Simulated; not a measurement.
# Cl6Cr2, PBE with spin-orbit coupling: a self-consistent calculation at fixed positions

Program: an electronic-structure code (development build), plane waves with its own PAW datasets. The cell is a known structure type with other elements put in, at an estimated volume. It was generated, and needn't be a real material.

## Input

Lengths are in Å, energies in eV and positions fractional. Keys for the starting density, mixing and convergence are left out.

```yaml
crystal:
  lattice:
    - [6.18320666, 0.0, 0.0]
    - [-3.09160384, 5.35481909, 0.0]
    - [0.0, 0.0, 5.70672193]
  atoms:
    - { symbol: Cl, position: [0.31, 0.0, 0.25] }
    - { symbol: Cl, position: [0.31, 0.31, 0.75] }
    - { symbol: Cl, position: [0.0, 0.31, 0.25] }
    - { symbol: Cl, position: [0.69, 0.0, 0.75] }
    - { symbol: Cl, position: [0.69, 0.69, 0.25] }
    - { symbol: Cl, position: [0.0, 0.69, 0.75] }
    - { symbol: Cr, position: [0.0, 0.0, 0.0], spin: 3, spin_axis: [0.0, 0.0, 1.0] }
    - { symbol: Cr, position: [0.0, 0.0, 0.5], spin: -3, spin_axis: [0.0, 0.0, 1.0] }
kpoints:
  mp_grid: { grid: [4, 4, 3], shift: [0.0, 0.0, 0.5] }
magnetization:
  noncollinear: true
  spin_orbit: true
scf:
  occupations: { method: fermi_dirac, width: 0.0127 }
hamiltonian:
  pseudopotentials: { kind: paw_fr }
  xc: pbe
basis:
  ecutwfc: 420
```

## Result

- Free energy: -13241.5699 eV per cell, -1655.1962 eV per atom (its zero depends on the PAW datasets)
- Energy extrapolated to zero smearing: -13241.5699 eV per cell
- Valence electrons: 70
- k-points at the start of the run: 8
- Spin: spinor wavefunctions
- Total spin moment of the cell: about (0.0, 0.0, 0.0) μB

Electrons near each atom are the smooth valence density's integral over a sphere (radii in Å: Cl 1.28, Cr 1.40). The spheres may overlap, only waves up to 11 Å⁻¹ are summed, and the values aren't ionic charges. The spin moments are the program's own, under a smooth weight round each atom that overlaps its neighbours', so an atom can show some of a neighbour's spin and they needn't add up to the total.

| Atom | Electrons | Spin moment (x, y, z), μB |
|---|---|---|
| Cl 1 | 6.21 | 0.00, 0.00, 0.00 |
| Cl 2 | 6.21 | 0.00, 0.00, 0.00 |
| Cl 3 | 6.21 | 0.00, 0.00, 0.00 |
| Cl 4 | 6.21 | 0.00, 0.00, 0.00 |
| Cl 5 | 6.21 | 0.00, 0.00, 0.00 |
| Cl 6 | 6.21 | 0.00, 0.00, 0.00 |
| Cr 7 | 13.31 | 0.00, 0.00, 2.50 |
| Cr 8 | 13.31 | 0.00, 0.00, -2.50 |

Long-wave Fourier components of the smooth valence density, as the integral over the cell of the density times exp(-iG·r), in electrons:

| h k l | d, Å | Re | Im |
|---|---|---|---|
| 0 1 0 | 5.355 | 26.8 | 0.00 |
| 1 0 0 | 5.355 | 26.8 | 0.00 |
| 1 -1 0 | 5.355 | 26.8 | 0.00 |
| 1 1 0 | 3.092 | 8.39 | 0.00 |
| 2 -1 0 | 3.092 | 8.39 | 0.00 |
| 1 -2 0 | 3.092 | 8.39 | 0.00 |
| 0 0 2 | 2.853 | -1.63 | 0.00 |
| 1 1 1 | 2.718 | -15.1 | 0.00 |
| 1 1 -1 | 2.718 | 15.1 | 0.00 |
| 2 -1 1 | 2.718 | 15.1 | 0.00 |
| 2 -1 -1 | 2.718 | -15.1 | 0.00 |
| 1 -2 1 | 2.718 | -15.1 | 0.00 |
| 1 -2 -1 | 2.718 | 15.1 | 0.00 |
| 0 2 0 | 2.677 | 14.2 | 0.00 |

This state isn't known to be the ground state.
